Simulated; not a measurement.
# O9P3KNi, a composed functional: a self-consistent calculation at fixed positions

Program: an electronic-structure code (development build), plane waves with its own PAW datasets. The cell is a crystal's, with a point defect. It was generated, and needn't be a real material. It carries a charge of +2 e.

## Input

Lengths are in Å, energies in eV and positions fractional. Keys for the starting density, mixing and convergence are left out.

```yaml
crystal:
  lattice:
    - [5.02993, 2.896804, 2.333763]
    - [-5.045754, 2.929173, 2.327546]
    - [0.02012, -5.819868, 2.322998]
  atoms:
    - { symbol: O, position: [0.643312, 0.928521, 0.960379] }
    - { symbol: O, position: [0.957622, 0.668402, 0.927154] }
    - { symbol: P, position: [0.899818, 0.970714, 0.656375] }
    - { symbol: P, position: [0.458978, 0.038427, 0.852068] }
    - { symbol: P, position: [0.90684, 0.464327, 0.024971] }
    - { symbol: O, position: [0.015073, 0.891465, 0.486832] }
    - { symbol: O, position: [0.280448, 0.890647, 0.623706] }
    - { symbol: O, position: [0.595839, 0.253777, 0.83609] }
    - { symbol: O, position: [0.882706, 0.651038, 0.298654] }
    - { symbol: K, position: [0.495401, 0.462162, 0.507733] }
    - { symbol: O, position: [0.380634, 0.113448, 0.08969] }
    - { symbol: O, position: [0.039869, 0.344597, 0.134396] }
    - { symbol: O, position: [0.082672, 0.066134, 0.340731] }
    - { symbol: Ni, position: [0.011115, 0.035676, 0.001909] }
kpoints:
  mp_grid: { grid: [4, 4, 4], shift: [0.0, 0.5, 0.0] }
magnetization:
  spin_polarized: false
scf:
  occupations: { method: fermi_dirac }
  lower_state_search: "off"
hamiltonian:
  pseudopotentials: { kind: paw }
  xc:
    exchange: { pbe: { weight: 1.0, kappa: 0.975, mu: 0.1816 } }
    correlation: pbe
total_charge: 2
basis:
  ecutwfc: 420
```

## Result

- Free energy: -14680.1768 eV per cell, -1048.5841 eV per atom (its zero depends on the PAW datasets)
- Energy extrapolated to zero smearing: -14680.0864 eV per cell
- Valence electrons: 94
- k-points at the start of the run: 32
- Spin: not polarised

Electrons near each atom are the smooth valence density's integral over a sphere (radii in Å: O 0.95, P 1.39, K 1.40, Ni 1.38). The spheres may overlap, only waves up to 11 Å⁻¹ are summed, and the values aren't ionic charges.

| Atom | Electrons |
|---|---|
| O 1 | 5.66 |
| O 2 | 5.72 |
| P 3 | 6.01 |
| P 4 | 10.52 |
| P 5 | 7.90 |
| O 6 | 5.95 |
| O 7 | 6.06 |
| O 8 | 6.03 |
| O 9 | 5.68 |
| K 10 | 7.82 |
| O 11 | 5.60 |
| O 12 | 5.94 |
| O 13 | 5.36 |
| Ni 14 | 18.32 |

Long-wave Fourier components of the smooth valence density, as the integral over the cell of the density times exp(-iG·r), in electrons:

| h k l | d, Å | Re | Im |
|---|---|---|---|
| 0 1 0 | 5.458 | 25.4 | -3.56 |
| 1 0 0 | 5.452 | 22.6 | 0.41 |
| 0 0 1 | 5.450 | 20.0 | 0.28 |
| 0 1 -1 | 5.055 | 17.6 | -17.7 |
| 1 -1 0 | 5.038 | 17.3 | -17.8 |
| 1 0 -1 | 5.027 | 16.3 | 20.8 |
| 1 -1 1 | 3.708 | -1.74 | -2.52 |
| 1 1 -1 | 3.705 | -4.65 | -9.50 |
| 1 -1 -1 | 3.690 | -6.29 | 14.2 |
| 1 1 0 | 3.244 | 8.00 | -1.11 |
| 1 0 1 | 3.244 | 8.99 | -5.91 |
| 0 1 1 | 3.239 | 10.3 | -5.17 |
| 0 2 -1 | 2.992 | 11.8 | -11.8 |
| 0 1 -2 | 2.987 | 17.0 | 1.70 |

This state isn't known to be the ground state. Spin polarisation was switched off, and a magnetic state may lie much lower.
